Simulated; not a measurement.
# Nb2F11Li4, r2SCAN: a self-consistent calculation at fixed positions

Program: an electronic-structure code (development build), plane waves with its own PAW datasets. The cell is a crystal's, with a point defect. It was generated, and needn't be a real material.

## Input

Lengths are in Å, energies in eV and positions fractional. Keys for the starting density, mixing and convergence are left out.

```yaml
crystal:
  lattice:
    - [2.40207, 4.244118, -0.079786]
    - [-2.457572, 4.276162, -0.117537]
    - [0.070236, -0.211957, 9.157148]
  atoms:
    - { symbol: Nb, position: [0.006106, 0.041409, 0.007248] }
    - { symbol: Nb, position: [0.044795, 0.969892, 0.516182] }
    - { symbol: F, position: [0.354526, 0.63627, 0.128503] }
    - { symbol: F, position: [0.334022, 0.682836, 0.629102] }
    - { symbol: F, position: [0.995442, 0.344858, 0.122348] }
    - { symbol: F, position: [0.623562, 0.042966, 0.137105] }
    - { symbol: F, position: [0.698295, 0.002738, 0.632985] }
    - { symbol: F, position: [0.00935, 0.70952, 0.37813] }
    - { symbol: F, position: [0.981158, 0.659526, 0.87277] }
    - { symbol: F, position: [0.673392, 0.35554, 0.384954] }
    - { symbol: F, position: [0.700238, 0.308049, 0.8838] }
    - { symbol: F, position: [0.344401, 0.001631, 0.36039] }
    - { symbol: F, position: [0.323224, 0.043021, 0.891709] }
    - { symbol: Li, position: [0.38426, 0.29047, 0.24773] }
    - { symbol: Li, position: [0.362079, 0.349615, 0.758416] }
    - { symbol: Li, position: [0.696579, 0.653735, 0.254589] }
    - { symbol: Li, position: [0.651951, 0.702906, 0.760735] }
kpoints:
  mp_grid: { grid: [4, 4, 2], shift: [0.5, 0.5, 0.0] }
magnetization:
  spin_polarized: false
scf:
  occupations: { method: methfessel_paxton, width: 0.1265 }
  lower_state_search: "off"
hamiltonian:
  pseudopotentials: { kind: paw }
  xc: r2scan
basis:
  ecutwfc: 500
```

## Result

- Free energy: -18870.7118 eV per cell, -1110.0419 eV per atom (its zero depends on the PAW datasets)
- Energy extrapolated to zero smearing: -18870.7070 eV per cell
- Valence electrons: 115
- k-points at the start of the run: 16
- Spin: not polarised

Electrons near each atom are the smooth valence density's integral over a sphere (radii in Å: Nb 1.40, F 0.96, Li 1.40). The spheres may overlap, only waves up to 11 Å⁻¹ are summed, and the values aren't ionic charges.

| Atom | Electrons |
|---|---|
| Nb 1 | 12.18 |
| Nb 2 | 12.14 |
| F 3 | 6.74 |
| F 4 | 6.89 |
| F 5 | 6.87 |
| F 6 | 6.79 |
| F 7 | 6.79 |
| F 8 | 6.83 |
| F 9 | 6.76 |
| F 10 | 6.74 |
| F 11 | 6.85 |
| F 12 | 6.76 |
| F 13 | 6.80 |
| Li 14 | 5.13 |
| Li 15 | 3.41 |
| Li 16 | 3.69 |
| Li 17 | 3.61 |

Long-wave Fourier components of the smooth valence density, as its integral over the cell times exp(-iG·r), in electrons:

| h k l | d, Å | Re | Im |
|---|---|---|---|
| 0 0 1 | 9.149 | 5.86 | -5.16 |
| 0 0 2 | 4.574 | 9.09 | 4.13 |
| 1 1 0 | 4.256 | 16.5 | 2.76 |
| 0 1 0 | 4.243 | 16.8 | 1.60 |
| 1 0 0 | 4.197 | 6.27 | -0.76 |
| 1 1 -1 | 3.929 | -2.09 | -7.86 |
| 0 1 -1 | 3.903 | 0.94 | -13.9 |
| 1 0 -1 | 3.829 | 4.50 | 0.98 |
| 1 0 1 | 3.801 | 1.60 | 1.39 |
| 0 1 1 | 3.797 | -7.37 | -8.64 |
| 1 1 1 | 3.793 | -10.2 | -3.43 |
| 1 1 -2 | 3.190 | 13.1 | 1.62 |
| 0 1 -2 | 3.168 | 10.9 | 0.88 |
| 1 0 -2 | 3.108 | 20.1 | -8.02 |

This state isn't known to be the ground state.
